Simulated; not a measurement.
# Se8Cr5Pb, r2SCAN: a self-consistent calculation at fixed positions

Program: an electronic-structure code (development build), plane waves with its own PAW datasets. The cell is a crystal's, with a point defect. It was generated, and needn't be a real material.

## Input

Lengths are in Å, energies in eV and positions fractional. Keys for the starting density, mixing and convergence are left out.

```yaml
crystal:
  lattice:
    - [-0.010719, 3.685284, 0.072499]
    - [9.390178, -1.870359, -0.238433]
    - [2.499875, -0.183658, -9.194092]
  atoms:
    - { symbol: Se, position: [0.238146, 0.476235, 0.840461] }
    - { symbol: Se, position: [0.781076, 0.515812, 0.155316] }
    - { symbol: Cr, position: [0.013168, 0.990637, 0.001729] }
    - { symbol: Cr, position: [0.289122, 0.594012, 0.323194] }
    - { symbol: Cr, position: [0.699843, 0.417225, 0.663478] }
    - { symbol: Se, position: [0.564942, 0.142503, 0.848837] }
    - { symbol: Se, position: [0.421297, 0.849824, 0.155811] }
    - { symbol: Cr, position: [0.316075, 0.669167, 0.984296] }
    - { symbol: Cr, position: [0.654931, 0.316851, 0.002339] }
    - { symbol: Pb, position: [0.514438, 0.010107, 0.501167] }
    - { symbol: Se, position: [0.170124, 0.331484, 0.510103] }
    - { symbol: Se, position: [0.827149, 0.652914, 0.502815] }
    - { symbol: Se, position: [0.095898, 0.167823, 0.168424] }
    - { symbol: Se, position: [0.90739, 0.82494, 0.827054] }
kpoints:
  mp_grid: { grid: [5, 2, 2], shift: [0.0, 0.0, 0.5] }
magnetization:
  spin_polarized: false
scf:
  occupations: { method: gaussian, width: 0.0839 }
  lower_state_search: "off"
hamiltonian:
  pseudopotentials: { kind: paw }
  xc: r2scan
basis:
  ecutwfc: 500
```

## Result

- Free energy: -72659.0451 eV per cell, -5189.9318 eV per atom (its zero depends on the PAW datasets)
- Energy extrapolated to zero smearing: -72659.0015 eV per cell
- Valence electrons: 212
- k-points at the start of the run: 10
- Spin: not polarised

Electrons near each atom are the smooth valence density's integral over a sphere (radii in Å: Se 1.40, Cr 1.40, Pb 1.40). The spheres may overlap, only waves up to 11 Å⁻¹ are summed, and the values aren't ionic charges.

| Atom | Electrons |
|---|---|
| Se 1 | 15.12 |
| Se 2 | 15.09 |
| Cr 3 | 13.31 |
| Cr 4 | 13.10 |
| Cr 5 | 13.23 |
| Se 6 | 15.11 |
| Se 7 | 15.13 |
| Cr 8 | 13.17 |
| Cr 9 | 13.21 |
| Pb 10 | 11.72 |
| Se 11 | 14.99 |
| Se 12 | 15.06 |
| Se 13 | 15.00 |
| Se 14 | 15.02 |

Long-wave Fourier components of the smooth valence density, as its integral over the cell times exp(-iG·r), in electrons:

| h k l | d, Å | Re | Im |
|---|---|---|---|
| 0 0 1 | 9.133 | 32.4 | 1.93 |
| 0 1 0 | 9.003 | -21.9 | -0.54 |
| 0 1 1 | 7.572 | 27.2 | -0.14 |
| 0 1 -1 | 5.660 | 5.77 | 2.55 |
| 0 1 2 | 4.636 | -4.59 | -2.23 |
| 0 2 1 | 4.585 | -23.9 | 1.78 |
| 0 0 2 | 4.566 | 24.2 | -2.10 |
| 0 2 0 | 4.502 | 10.3 | -2.72 |
| 0 2 2 | 3.786 | 9.97 | -3.54 |
| 0 1 -2 | 3.675 | 14.2 | -4.47 |
| 0 2 -1 | 3.649 | 17.3 | 1.47 |
| 1 0 0 | 3.612 | -0.82 | -2.46 |
| 1 -1 0 | 3.605 | -4.06 | -3.80 |
| 1 -1 -1 | 3.467 | -18.8 | -4.64 |

This state isn't known to be the ground state.
